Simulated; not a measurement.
# Se6Ga4, PBE: a self-consistent calculation at fixed positions

Program: an electronic-structure code (development build), plane waves with its own PAW datasets. The cell is strained, with displaced atoms. It was generated, and needn't be a real material.

## Input

Lengths are in Å, energies in eV and positions fractional. Keys for the starting density, mixing and convergence are left out.

```yaml
crystal:
  lattice:
    - [-6.593661, 0.084769, -0.033425]
    - [2.131243, -6.226303, -0.002443]
    - [3.326065, -0.030569, 5.869026]
  atoms:
    - { symbol: Se, position: [0.915464, 0.898956, 0.508199] }
    - { symbol: Se, position: [0.450301, 0.436062, 0.498645] }
    - { symbol: Se, position: [0.592541, 0.900099, 0.839039] }
    - { symbol: Se, position: [0.783297, 0.374665, 0.197024] }
    - { symbol: Ga, position: [0.230364, 0.009506, 0.479244] }
    - { symbol: Ga, position: [0.788289, 0.509381, 0.507446] }
    - { symbol: Ga, position: [0.580244, 0.994882, 0.140474] }
    - { symbol: Ga, position: [0.456786, 0.527354, 0.852962] }
    - { symbol: Se, position: [0.223672, 0.858887, 0.182335] }
    - { symbol: Se, position: [0.060199, 0.35611, 0.806042] }
kpoints:
  mp_grid: { grid: [4, 3, 3], shift: [0.0, 0.0, 0.5] }
magnetization:
  spin_polarized: false
scf:
  occupations: { method: fermi_dirac }
  lower_state_search: "off"
hamiltonian:
  pseudopotentials: { kind: paw }
  xc: pbe
basis:
  ecutwfc: 420
```

## Result

- Free energy: -47949.8062 eV per cell, -4794.9806 eV per atom (its zero depends on the PAW datasets)
- Energy extrapolated to zero smearing: -47949.8061 eV per cell
- Valence electrons: 148
- k-points at the start of the run: 19
- Spin: not polarised

Electrons near each atom are the smooth valence density's integral over a sphere (radii in Å: Se 1.40, Ga 1.40). The spheres may overlap, only waves up to 11 Å⁻¹ are summed, and the values aren't ionic charges.

| Atom | Electrons |
|---|---|
| Se 1 | 15.40 |
| Se 2 | 15.28 |
| Se 3 | 15.17 |
| Se 4 | 15.08 |
| Ga 5 | 12.39 |
| Ga 6 | 12.66 |
| Ga 7 | 12.28 |
| Ga 8 | 12.14 |
| Se 9 | 15.03 |
| Se 10 | 15.08 |

Long-wave Fourier components of the smooth valence density, as the integral over the cell of the density times exp(-iG·r), in electrons:

| h k l | d, Å | Re | Im |
|---|---|---|---|
| 0 1 0 | 6.198 | 0.12 | 3.31 |
| 0 0 1 | 5.852 | -14.0 | -1.06 |
| 1 0 -1 | 5.511 | -18.3 | 2.85 |
| 1 0 0 | 5.462 | -11.3 | 7.24 |
| 1 -1 -1 | 4.902 | 1.28 | 8.38 |
| 1 -1 0 | 4.881 | -1.61 | -5.69 |
| 0 1 -1 | 4.264 | 3.33 | 15.4 |
| 0 1 1 | 4.246 | 7.17 | -14.7 |
| 1 1 -1 | 3.620 | -7.40 | 16.7 |
| 1 1 0 | 3.601 | 7.26 | -17.5 |
| 1 0 -2 | 3.320 | -7.05 | 7.82 |
| 1 0 1 | 3.288 | -10.4 | -2.24 |
| 2 -1 -1 | 3.248 | 3.80 | -4.14 |
| 1 -1 -2 | 3.168 | 62.6 | -45.9 |

This state isn't known to be the ground state.
